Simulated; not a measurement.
# NdRb2O4Br, PBE +U: a self-consistent calculation at fixed positions

Program: an electronic-structure code (development build), plane waves with its own PAW datasets. The cell is a known structure type with other elements put in, at an estimated volume. It was generated, and needn't be a real material.

## Input

Lengths are in Å, energies in eV and positions fractional. Keys for the starting density, mixing and convergence are left out.

```yaml
crystal:
  lattice:
    - [4.141187, 0.0, 0.0]
    - [0.0, 4.141187, 0.0]
    - [0.0, 0.0, 9.720587]
  atoms:
    - { symbol: Nd, position: [0.0, 0.0, 0.0] }
    - { symbol: Rb, position: [0.5, 0.5, 0.7242] }
    - { symbol: Rb, position: [0.5, 0.5, 0.2758] }
    - { symbol: O, position: [0.5, 0.0, 0.839] }
    - { symbol: O, position: [0.0, 0.5, 0.839] }
    - { symbol: O, position: [0.5, 0.0, 0.161] }
    - { symbol: O, position: [0.0, 0.5, 0.161] }
    - { symbol: Br, position: [0.0, 0.0, 0.5] }
kpoints:
  mp_grid: { grid: [4, 4, 2], shift: [0.5, 0.5, 0.5] }
magnetization:
  spin_polarized: false
scf:
  occupations: { method: methfessel_paxton, width: 0.1226 }
hamiltonian:
  pseudopotentials: { kind: paw }
  xc: pbe
  hubbard:
    projectors: all-electron-ortho-atomic
    sites: [{ species: Nd, l: f, u: 3.67, j: 0.84 }]
basis:
  ecutwfc: 420
```

## Result

- Free energy: -18911.9535 eV per cell, -2363.9942 eV per atom (its zero depends on the PAW datasets)
- Energy extrapolated to zero smearing: -18911.9497 eV per cell
- Valence electrons: 63
- k-points at the start of the run: 16 (the crystal's symmetry wasn't imposed)
- Spin: not polarised

Electrons near each atom are the smooth valence density's integral over a sphere (radii in Å: Nd 1.40, Rb 1.40, O 0.95, Br 1.40). The spheres may overlap, only waves up to 11 Å⁻¹ are summed, and the values aren't ionic charges.

| Atom | Electrons |
|---|---|
| Nd 1 | 11.24 |
| Rb 2 | 7.67 |
| Rb 3 | 7.67 |
| O 4 | 5.43 |
| O 5 | 5.43 |
| O 6 | 5.43 |
| O 7 | 5.43 |
| Br 8 | 5.93 |

Eigenvalues of the Hubbard occupation matrices (for one spin):

- Nd 1 4f: 0.02 0.02 0.03 0.11 0.14 0.41 0.86

Long-wave Fourier components of the smooth valence density, as its integral over the cell times exp(-iG·r), in electrons:

| h k l | d, Å | Re | Im |
|---|---|---|---|
| 0 0 1 | 9.721 | 16.0 | 0.00 |
| 0 0 2 | 4.860 | -6.92 | 0.00 |
| 0 1 0 | 4.141 | 1.72 | 0.00 |
| 1 0 0 | 4.141 | 1.70 | 0.00 |
| 0 1 1 | 3.810 | 5.99 | 0.00 |
| 0 1 -1 | 3.810 | 5.98 | 0.00 |
| 1 0 1 | 3.810 | 5.98 | 0.00 |
| 1 0 -1 | 3.810 | 5.98 | 0.00 |
| 0 0 3 | 3.240 | -10.3 | 0.00 |
| 0 1 2 | 3.152 | 18.4 | 0.00 |
| 0 1 -2 | 3.152 | 18.4 | 0.00 |
| 1 0 2 | 3.152 | 18.4 | 0.00 |
| 1 0 -2 | 3.152 | 18.4 | 0.00 |
| 1 1 0 | 2.928 | -0.48 | 0.00 |

This state isn't known to be the ground state.
